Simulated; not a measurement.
# Rb2B2H8, a composed functional: a self-consistent calculation at fixed positions

Program: an electronic-structure code (development build), plane waves with its own PAW datasets. The cell matches entry 4315653 of the Crystallography Open Database, at 1.026 times its volume per atom.

## Input

Lengths are in Å, energies in eV and positions fractional. Keys for the starting density, mixing and convergence are left out.

```yaml
crystal:
  lattice:
    - [5.6602326, 0.0, 0.0]
    - [0.0, 5.6602326, 0.0]
    - [0.0, 0.0, 4.12375322]
  atoms:
    - { symbol: Rb, position: [0.25, 0.25, 0.3463] }
    - { symbol: Rb, position: [0.75, 0.75, 0.6537] }
    - { symbol: B, position: [0.25, 0.75, 0.0] }
    - { symbol: B, position: [0.75, 0.25, 0.0] }
    - { symbol: H, position: [0.4266, 0.75, 0.1742] }
    - { symbol: H, position: [0.75, 0.4266, 0.1742] }
    - { symbol: H, position: [0.0734, 0.75, 0.1742] }
    - { symbol: H, position: [0.75, 0.0734, 0.1742] }
    - { symbol: H, position: [0.9266, 0.25, 0.8258] }
    - { symbol: H, position: [0.25, 0.5734, 0.8258] }
    - { symbol: H, position: [0.5734, 0.25, 0.8258] }
    - { symbol: H, position: [0.25, 0.9266, 0.8258] }
kpoints:
  mp_grid: { grid: [3, 3, 5], shift: [0.0, 0.0, 0.0] }
magnetization:
  spin_polarized: false
scf:
  occupations: { method: fermi_dirac }
  lower_state_search: "off"
hamiltonian:
  pseudopotentials: { kind: paw }
  xc: { exchange: rpw86, correlation: pbe }
basis:
  ecutwfc: 420
```

## Result

- Free energy: -7058.6761 eV per cell, -588.2230 eV per atom (its zero depends on the PAW datasets)
- Energy extrapolated to zero smearing: -7058.6761 eV per cell
- Valence electrons: 32
- k-points at the start of the run: 9
- Spin: not polarised

Electrons near each atom are the smooth valence density's integral over a sphere (radii in Å: Rb 1.40, B 1.15, H 0.66). The spheres may overlap, only waves up to 11 Å⁻¹ are summed, and the values aren't ionic charges.

| Atom | Electrons |
|---|---|
| Rb 1 | 7.47 |
| Rb 2 | 7.47 |
| B 3 | 3.54 |
| B 4 | 3.54 |
| H 5 | 0.79 |
| H 6 | 0.79 |
| H 7 | 0.79 |
| H 8 | 0.79 |
| H 9 | 0.79 |
| H 10 | 0.79 |
| H 11 | 0.79 |
| H 12 | 0.79 |

Long-wave Fourier components of the smooth valence density, as its integral over the cell times exp(-iG·r), in electrons:

| h k l | d, Å | Re | Im |
|---|---|---|---|
| 0 0 1 | 4.124 | 0.85 | 0.00 |
| 1 1 0 | 4.002 | -4.07 | 0.00 |
| 1 -1 0 | 4.002 | 4.07 | 0.00 |
| 0 1 1 | 3.333 | -6.24 | 0.00 |
| 0 1 -1 | 3.333 | 6.24 | 0.00 |
| 1 0 1 | 3.333 | -6.24 | 0.00 |
| 1 0 -1 | 3.333 | 6.24 | 0.00 |
| 1 1 1 | 2.872 | 8.28 | 0.00 |
| 1 1 -1 | 2.872 | 8.28 | 0.00 |
| 1 -1 1 | 2.872 | -8.28 | 0.00 |
| 1 -1 -1 | 2.872 | -8.28 | 0.00 |
| 0 2 0 | 2.830 | -11.4 | 0.00 |
| 2 0 0 | 2.830 | -11.4 | 0.00 |
| 0 2 1 | 2.333 | 1.12 | 0.00 |

This state isn't known to be the ground state.
